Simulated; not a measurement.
# Ag5Tl2LaS6F, a composed functional: a self-consistent calculation at fixed positions

Program: an electronic-structure code (development build), plane waves with its own PAW datasets. The cell is a crystal's, with a point defect. It was generated, and needn't be a real material.

## Input

Lengths are in Å, energies in eV and positions fractional. Keys for the starting density, mixing and convergence are left out.

```yaml
crystal:
  lattice:
    - [-0.00541, 4.240553, -0.00911]
    - [6.980317, -2.129173, 0.010179]
    - [0.93432, 0.022868, -11.213354]
  atoms:
    - { symbol: Ag, position: [0.008438, 0.034434, 0.750905] }
    - { symbol: Ag, position: [0.978187, 0.967735, 0.253217] }
    - { symbol: Ag, position: [0.029725, 0.007109, 0.004254] }
    - { symbol: Tl, position: [0.248359, 0.513236, 0.286771] }
    - { symbol: Tl, position: [0.7417, 0.498234, 0.705239] }
    - { symbol: La, position: [0.498217, 0.997807, 0.503864] }
    - { symbol: S, position: [0.158031, 0.305797, 0.9059] }
    - { symbol: S, position: [0.824177, 0.689812, 0.096726] }
    - { symbol: S, position: [0.137161, 0.282719, 0.546126] }
    - { symbol: S, position: [0.876029, 0.723138, 0.453293] }
    - { symbol: Ag, position: [0.337981, 0.69772, 0.970202] }
    - { symbol: Ag, position: [0.644568, 0.29602, 0.043868] }
    - { symbol: S, position: [0.423894, 0.828921, 0.745416] }
    - { symbol: S, position: [0.57484, 0.176871, 0.247486] }
    - { symbol: F, position: [0.540943, 0.057079, 0.845505] }
kpoints:
  mp_grid: { grid: [5, 3, 2], shift: [0.5, 0.5, 0.5] }
magnetization:
  spin_polarized: false
scf:
  occupations: { method: fermi_dirac }
  lower_state_search: "off"
hamiltonian:
  pseudopotentials: { kind: paw }
  xc: { exchange: r2scan, correlation: pbesol }
basis:
  ecutwfc: 500
```

## Result

- Free energy: -73551.3784 eV per cell, -4903.4252 eV per atom (its zero depends on the PAW datasets)
- Energy extrapolated to zero smearing: -73551.2590 eV per cell
- Valence electrons: 175
- k-points at the start of the run: 15
- Spin: not polarised

Electrons near each atom are the smooth valence density's integral over a sphere (radii in Å: Ag 1.40, Tl 1.40, La 1.40, S 1.32, F 0.96). The spheres may overlap, only waves up to 11 Å⁻¹ are summed, and the values aren't ionic charges.

| Atom | Electrons |
|---|---|
| Ag 1 | 18.04 |
| Ag 2 | 18.01 |
| Ag 3 | 18.25 |
| Tl 4 | 11.12 |
| Tl 5 | 11.11 |
| La 6 | 8.11 |
| S 7 | 5.39 |
| S 8 | 5.38 |
| S 9 | 5.27 |
| S 10 | 5.29 |
| Ag 11 | 17.99 |
| Ag 12 | 18.05 |
| S 13 | 5.32 |
| S 14 | 5.36 |
| F 15 | 6.70 |

Long-wave Fourier components of the smooth valence density, as its integral over the cell times exp(-iG·r), in electrons:

| h k l | d, Å | Re | Im |
|---|---|---|---|
| 0 0 1 | 11.214 | 39.8 | 3.54 |
| 0 1 0 | 6.954 | 32.4 | -2.81 |
| 0 1 1 | 6.140 | 8.15 | 2.74 |
| 0 1 -1 | 5.704 | 4.61 | -7.87 |
| 0 0 2 | 5.607 | 2.23 | 1.68 |
| 0 1 2 | 4.552 | -17.6 | 7.24 |
| 0 1 -2 | 4.199 | -0.11 | -5.46 |
| 1 -1 0 | 4.059 | 17.2 | -2.05 |
| 1 0 0 | 4.053 | 17.7 | -0.98 |
| 1 0 1 | 3.846 | -2.77 | -7.43 |
| 1 -1 -1 | 3.842 | -0.36 | 1.91 |
| 1 -1 1 | 3.793 | -2.06 | -6.14 |
| 1 0 -1 | 3.778 | -0.36 | 1.49 |
| 0 0 3 | 3.738 | 31.2 | -1.36 |

This state isn't known to be the ground state.
